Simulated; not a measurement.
# DyRu3B2, PBE: a self-consistent calculation at fixed positions

Program: an electronic-structure code (development build), plane waves with its own PAW datasets. The cell is strained, with displaced atoms. It was generated, and needn't be a real material.

## Input

Lengths are in Å, energies in eV and positions fractional. Keys for the starting density, mixing and convergence are left out.

```yaml
crystal:
  lattice:
    - [5.458752, -0.020422, 0.041626]
    - [-2.747062, 4.687596, -0.032377]
    - [0.02285, -0.00733, 2.985516]
  atoms:
    - { symbol: Dy, position: [0.986387, 0.992375, 0.945932] }
    - { symbol: Ru, position: [0.476681, 0.985537, 0.500956] }
    - { symbol: Ru, position: [0.524106, 0.475365, 0.511587] }
    - { symbol: Ru, position: [0.012583, 0.511052, 0.473581] }
    - { symbol: B, position: [0.329673, 0.667931, 0.020932] }
    - { symbol: B, position: [0.666778, 0.33196, 0.01185] }
kpoints:
  mp_grid: { grid: [4, 4, 6], shift: [0.0, 0.0, 0.5] }
magnetization:
  spin_polarized: true
scf:
  occupations: { method: fermi_dirac }
hamiltonian:
  pseudopotentials: { kind: paw }
  xc: pbe
basis:
  ecutwfc: 420
```

## Result

- Free energy: -28555.0550 eV per cell, -4759.1758 eV per atom (its zero depends on the PAW datasets)
- Energy extrapolated to zero smearing: -28554.9334 eV per cell
- Valence electrons: 74
- k-points at the start of the run: 48
- Spin: collinear
- Total spin moment of the cell: about 4.9 μB

Electrons near each atom are the smooth valence density's integral over a sphere (radii in Å: Dy 1.40, Ru 1.40, B 1.15). The spheres may overlap, only waves up to 11 Å⁻¹ are summed, and the values aren't ionic charges. The spin moments are the program's own, from other spheres that don't overlap.

| Atom | Electrons | Spin moment, μB |
|---|---|---|
| Dy 1 | 17.96 | 4.78 |
| Ru 2 | 15.70 | 0.01 |
| Ru 3 | 15.70 | 0.02 |
| Ru 4 | 15.70 | 0.02 |
| B 5 | 3.28 | 0.00 |
| B 6 | 3.44 | 0.00 |

Long-wave Fourier components of the smooth valence density, as its integral over the cell times exp(-iG·r), in electrons:

| h k l | d, Å | Re | Im |
|---|---|---|---|
| 1 -1 0 | 4.730 | 0.34 | -3.93 |
| 1 0 0 | 4.699 | 1.25 | 0.41 |
| 0 1 0 | 4.677 | 1.16 | 0.85 |
| 0 0 1 | 2.985 | -14.1 | 3.03 |
| 2 -1 0 | 2.729 | 5.79 | 8.02 |
| 1 -2 0 | 2.716 | 5.99 | 4.74 |
| 1 1 0 | 2.699 | 5.28 | 0.84 |
| 1 -1 1 | 2.542 | 17.8 | 8.88 |
| 1 0 1 | 2.532 | 16.7 | 3.26 |
| 0 1 -1 | 2.522 | 17.0 | -4.14 |
| 0 1 1 | 2.511 | 17.1 | 4.97 |
| 1 0 -1 | 2.508 | 17.7 | -0.31 |
| 1 -1 -1 | 2.507 | 17.3 | -2.44 |
| 2 -2 0 | 2.365 | 30.2 | -2.97 |

This state isn't known to be the ground state. An open f shell has many self-consistent states, and a run often ends in a higher one.
